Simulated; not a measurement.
# Ni2O2Cl2, HSE06: a self-consistent calculation at fixed positions

Program: an electronic-structure code (development build), plane waves with its own PAW datasets. The cell is a known structure type with other elements put in, at an estimated volume. It was generated, and needn't be a real material.

## Input

Lengths are in Å, energies in eV and positions fractional. Keys for the starting density, mixing and convergence are left out.

```yaml
crystal:
  lattice:
    - [3.58734826, 0.0, 0.0]
    - [0.0, 3.57743837, 0.0]
    - [0.0, 0.0, 7.60081691]
  atoms:
    - { symbol: Ni, position: [0.0, 0.5, 0.07] }
    - { symbol: Ni, position: [0.5, 0.0, 0.93] }
    - { symbol: O, position: [0.0, 0.0, 0.94] }
    - { symbol: O, position: [0.5, 0.5, 0.06] }
    - { symbol: Cl, position: [0.0, 0.0, 0.3] }
    - { symbol: Cl, position: [0.5, 0.5, 0.7] }
kpoints:
  mp_grid: { grid: [3, 3, 2], shift: [0, 0, 0] }
magnetization:
  spin_polarized: false
scf:
  occupations: { method: fermi_dirac }
hamiltonian:
  pseudopotentials: { kind: paw }
  xc: hse06
basis:
  ecutwfc: 420
```

## Result

The hybrid ran on the mesh above. Its free energy and density were then corrected to a 5×5×3 mesh, by adding the change that a PBE run showed between the two meshes.

- Free energy: -14966.4459 eV per cell, -2494.4076 eV per atom (its zero depends on the PAW datasets)
- Valence electrons: 62
- k-points at the start of the run: 8
- Spin: not polarised

Electrons near each atom are the smooth valence density's integral over a sphere (radii in Å: Ni 1.38, O 0.95, Cl 1.28). The spheres may overlap, only waves up to 11 Å⁻¹ are summed, and the values aren't ionic charges.

| Atom | Electrons |
|---|---|
| Ni 1 | 18.29 |
| Ni 2 | 18.29 |
| O 3 | 5.77 |
| O 4 | 5.77 |
| Cl 5 | 6.08 |
| Cl 6 | 6.08 |

Long-wave Fourier components of the smooth valence density, as its integral over the cell times exp(-iG·r), in electrons:

| h k l | d, Å | Re | Im |
|---|---|---|---|
| 0 0 1 | 7.601 | 37.4 | 0.00 |
| 0 0 2 | 3.800 | 18.6 | 0.00 |
| 1 0 1 | 3.244 | 0.00 | -15.6 |
| 1 0 -1 | 3.244 | 0.00 | 15.6 |
| 0 1 1 | 3.237 | 0.00 | 7.84 |
| 0 1 -1 | 3.237 | 0.00 | -7.84 |
| 1 0 2 | 2.609 | 0.00 | -10.8 |
| 1 0 -2 | 2.609 | 0.00 | 10.8 |
| 0 1 2 | 2.605 | 0.00 | 27.9 |
| 0 1 -2 | 2.605 | 0.00 | -27.9 |
| 0 0 3 | 2.534 | 13.5 | 0.00 |
| 1 1 0 | 2.533 | -11.6 | 0.00 |
| 1 -1 0 | 2.533 | -11.6 | 0.00 |
| 1 1 1 | 2.403 | -16.0 | 0.00 |

This state isn't known to be the ground state.
